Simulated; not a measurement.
# BP, PBE: a self-consistent calculation at fixed positions

Program: an electronic-structure code (development build), plane waves with its own PAW datasets. The cell is strained, with displaced atoms. It was generated, and needn't be a real material.

## Input

Lengths are in Å, energies in eV and positions fractional. Keys for the starting density, mixing and convergence are left out.

```yaml
crystal:
  lattice:
    - [0.043361, 2.304867, 2.25503]
    - [2.330007, -0.006048, 2.304439]
    - [2.297991, 2.32226, 0.025968]
  atoms:
    - { symbol: B, position: [0.012784, 0.031532, 0.971849] }
    - { symbol: P, position: [0.219273, 0.242366, 0.280498] }
kpoints:
  mp_grid: { grid: [7, 7, 7], shift: [0.5, 0.0, 0.5] }
magnetization:
  spin_polarized: false
scf:
  occupations: { method: fermi_dirac }
  lower_state_search: "off"
hamiltonian:
  pseudopotentials: { kind: paw }
  xc: pbe
basis:
  ecutwfc: 420
```

## Result

- Free energy: -912.0650 eV per cell, -456.0325 eV per atom (its zero depends on the PAW datasets)
- Energy extrapolated to zero smearing: -912.0643 eV per cell
- Valence electrons: 8
- k-points at the start of the run: 172
- Spin: not polarised

Electrons near each atom are the smooth valence density's integral over a sphere (radii in Å: B 1.15, P 1.39). The spheres may overlap, only waves up to 11 Å⁻¹ are summed, and the values aren't ionic charges.

| Atom | Electrons |
|---|---|
| B 1 | 3.24 |
| P 2 | 5.15 |

Long-wave Fourier components of the smooth valence density, as its integral over the cell times exp(-iG·r), in electrons:

| h k l | d, Å | Re | Im |
|---|---|---|---|
| 0 1 0 | 2.680 | 1.25 | -1.58 |
| 1 1 1 | 2.671 | 1.16 | 1.24 |
| 0 0 1 | 2.630 | 0.94 | -1.07 |
| 1 0 0 | 2.603 | 1.37 | -1.30 |
| 1 0 1 | 2.317 | 0.01 | 0.10 |
| 0 1 1 | 2.291 | 0.04 | 0.09 |
| 1 1 0 | 2.266 | 0.03 | -0.40 |
| 1 2 1 | 1.638 | 0.08 | -0.07 |
| 1 1 2 | 1.633 | -0.03 | 0.04 |
| 0 1 -1 | 1.628 | 0.02 | -0.10 |
| 1 -1 0 | 1.625 | 0.11 | 0.02 |
| 2 1 1 | 1.611 | 0.04 | -0.05 |
| 1 0 -1 | 1.585 | -0.04 | -0.09 |
| 1 -1 1 | 1.399 | -0.07 | 0.27 |

This state isn't known to be the ground state.
